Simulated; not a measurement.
# Ti2Si4, PBE: a self-consistent calculation at fixed positions

Program: an electronic-structure code (development build), plane waves with its own PAW datasets. The cell is strained, with displaced atoms. It was generated, and needn't be a real material.

## Input

Lengths are in Å, energies in eV and positions fractional. Keys for the starting density, mixing and convergence are left out.

```yaml
crystal:
  lattice:
    - [-4.177278, 2.422471, -0.006319]
    - [0.01009, 2.428597, 4.319222]
    - [4.177759, 2.4233, 0.012716]
  atoms:
    - { symbol: Ti, position: [0.013928, 0.994644, 0.993451] }
    - { symbol: Ti, position: [0.741832, 0.492393, 0.227782] }
    - { symbol: Si, position: [0.687568, 0.979871, 0.350153] }
    - { symbol: Si, position: [0.344999, 0.988933, 0.664785] }
    - { symbol: Si, position: [0.119267, 0.492691, 0.970658] }
    - { symbol: Si, position: [0.453269, 0.491776, 0.59701] }
kpoints:
  mp_grid: { grid: [5, 4, 5], shift: [0.5, 0.5, 0.0] }
magnetization:
  spin_polarized: false
scf:
  occupations: { method: fermi_dirac }
  lower_state_search: "off"
hamiltonian:
  pseudopotentials: { kind: paw }
  xc: pbe
basis:
  ecutwfc: 420
```

## Result

- Free energy: -7545.6073 eV per cell, -1257.6012 eV per atom (its zero depends on the PAW datasets)
- Energy extrapolated to zero smearing: -7545.5698 eV per cell
- Valence electrons: 40
- k-points at the start of the run: 50
- Spin: not polarised

Electrons near each atom are the smooth valence density's integral over a sphere (radii in Å: Ti 1.40, Si 1.40). The spheres may overlap, only waves up to 11 Å⁻¹ are summed, and the values aren't ionic charges.

| Atom | Electrons |
|---|---|
| Ti 1 | 11.19 |
| Ti 2 | 11.20 |
| Si 3 | 3.48 |
| Si 4 | 3.51 |
| Si 5 | 3.55 |
| Si 6 | 3.52 |

Long-wave Fourier components of the smooth valence density, as its integral over the cell times exp(-iG·r), in electrons:

| h k l | d, Å | Re | Im |
|---|---|---|---|
| 0 1 0 | 4.316 | -0.01 | 0.09 |
| 1 0 -1 | 4.178 | 0.50 | -0.29 |
| 0 1 1 | 3.778 | 4.87 | 7.69 |
| 1 0 0 | 3.770 | 6.04 | 6.31 |
| 1 1 0 | 3.770 | 8.02 | -7.28 |
| 0 0 1 | 3.764 | 8.17 | -6.72 |
| 1 -1 -1 | 3.009 | 12.1 | -1.94 |
| 1 1 -1 | 2.995 | 12.3 | -1.08 |
| 1 1 1 | 2.423 | 0.24 | -1.20 |
| 0 2 1 | 2.377 | 6.82 | -4.84 |
| 1 -1 0 | 2.372 | 5.59 | -6.12 |
| 1 2 0 | 2.372 | 4.52 | 5.23 |
| 0 1 -1 | 2.367 | 4.76 | -5.62 |
| 1 -1 -2 | 2.329 | 7.76 | 4.95 |

This state isn't known to be the ground state.
